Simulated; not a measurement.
# Te8S2Cd2, r2SCAN: a self-consistent calculation at fixed positions

Program: an electronic-structure code (development build), plane waves with its own PAW datasets. The cell is a known structure type with other elements put in, then strained and with its atoms displaced. It was generated, and needn't be a real material.

## Input

Lengths are in Å, energies in eV and positions fractional. Keys for the starting density, mixing and convergence are left out.

```yaml
crystal:
  lattice:
    - [6.272223, -0.036107, 0.029501]
    - [-0.036268, 6.266681, 0.006674]
    - [0.041178, 0.009274, 8.760566]
  atoms:
    - { symbol: Te, position: [0.370412, 0.672799, 0.008168] }
    - { symbol: Te, position: [0.635316, 0.175917, 0.501684] }
    - { symbol: S, position: [0.663375, 0.749679, 0.991151] }
    - { symbol: S, position: [0.313723, 0.251165, 0.507256] }
    - { symbol: Te, position: [0.726531, 0.05062, 0.991194] }
    - { symbol: Te, position: [0.305921, 0.583996, 0.490002] }
    - { symbol: Cd, position: [0.146075, 0.268712, 0.013816] }
    - { symbol: Cd, position: [0.872212, 0.739564, 0.507045] }
    - { symbol: Te, position: [0.81156, 0.583578, 0.19895] }
    - { symbol: Te, position: [0.80083, 0.586396, 0.837378] }
    - { symbol: Te, position: [0.205225, 0.066226, 0.677293] }
    - { symbol: Te, position: [0.158534, 0.102983, 0.299452] }
kpoints:
  mp_grid: { grid: [3, 3, 2], shift: [0.5, 0.5, 0.0] }
magnetization:
  spin_polarized: false
scf:
  occupations: { method: fermi_dirac }
  lower_state_search: "off"
hamiltonian:
  pseudopotentials: { kind: paw }
  xc: r2scan
basis:
  ecutwfc: 500
```

## Result

- Free energy: -74285.5109 eV per cell, -6190.4592 eV per atom (its zero depends on the PAW datasets)
- Energy extrapolated to zero smearing: -74285.4516 eV per cell
- Valence electrons: 180
- k-points at the start of the run: 10
- Spin: not polarised

Electrons near each atom are the smooth valence density's integral over a sphere (radii in Å: Te 1.40, S 1.32, Cd 1.40). The spheres may overlap, only waves up to 11 Å⁻¹ are summed, and the values aren't ionic charges.

| Atom | Electrons |
|---|---|
| Te 1 | 14.80 |
| Te 2 | 14.44 |
| S 3 | 7.75 |
| S 4 | 6.81 |
| Te 5 | 14.74 |
| Te 6 | 14.43 |
| Cd 7 | 18.67 |
| Cd 8 | 18.61 |
| Te 9 | 14.26 |
| Te 10 | 14.80 |
| Te 11 | 14.57 |
| Te 12 | 14.29 |

Long-wave Fourier components of the smooth valence density, as its integral over the cell times exp(-iG·r), in electrons:

| h k l | d, Å | Re | Im |
|---|---|---|---|
| 0 0 1 | 8.760 | 1.28 | -3.27 |
| 1 0 0 | 6.272 | 14.4 | 0.51 |
| 0 1 0 | 6.266 | -2.53 | 2.79 |
| 1 0 1 | 5.122 | -2.05 | 2.03 |
| 0 1 1 | 5.102 | -10.1 | 1.36 |
| 0 1 -1 | 5.091 | -3.73 | -6.37 |
| 1 0 -1 | 5.077 | 2.15 | 11.4 |
| 1 -1 0 | 4.459 | 29.9 | -6.28 |
| 1 1 0 | 4.407 | -27.0 | -9.94 |
| 0 0 2 | 4.380 | 55.4 | -1.81 |
| 1 -1 1 | 3.982 | 4.94 | 30.8 |
| 1 -1 -1 | 3.965 | -5.04 | 37.1 |
| 1 1 1 | 3.950 | -10.5 | -28.6 |
| 1 1 -1 | 3.924 | -5.33 | -28.4 |

This state isn't known to be the ground state.
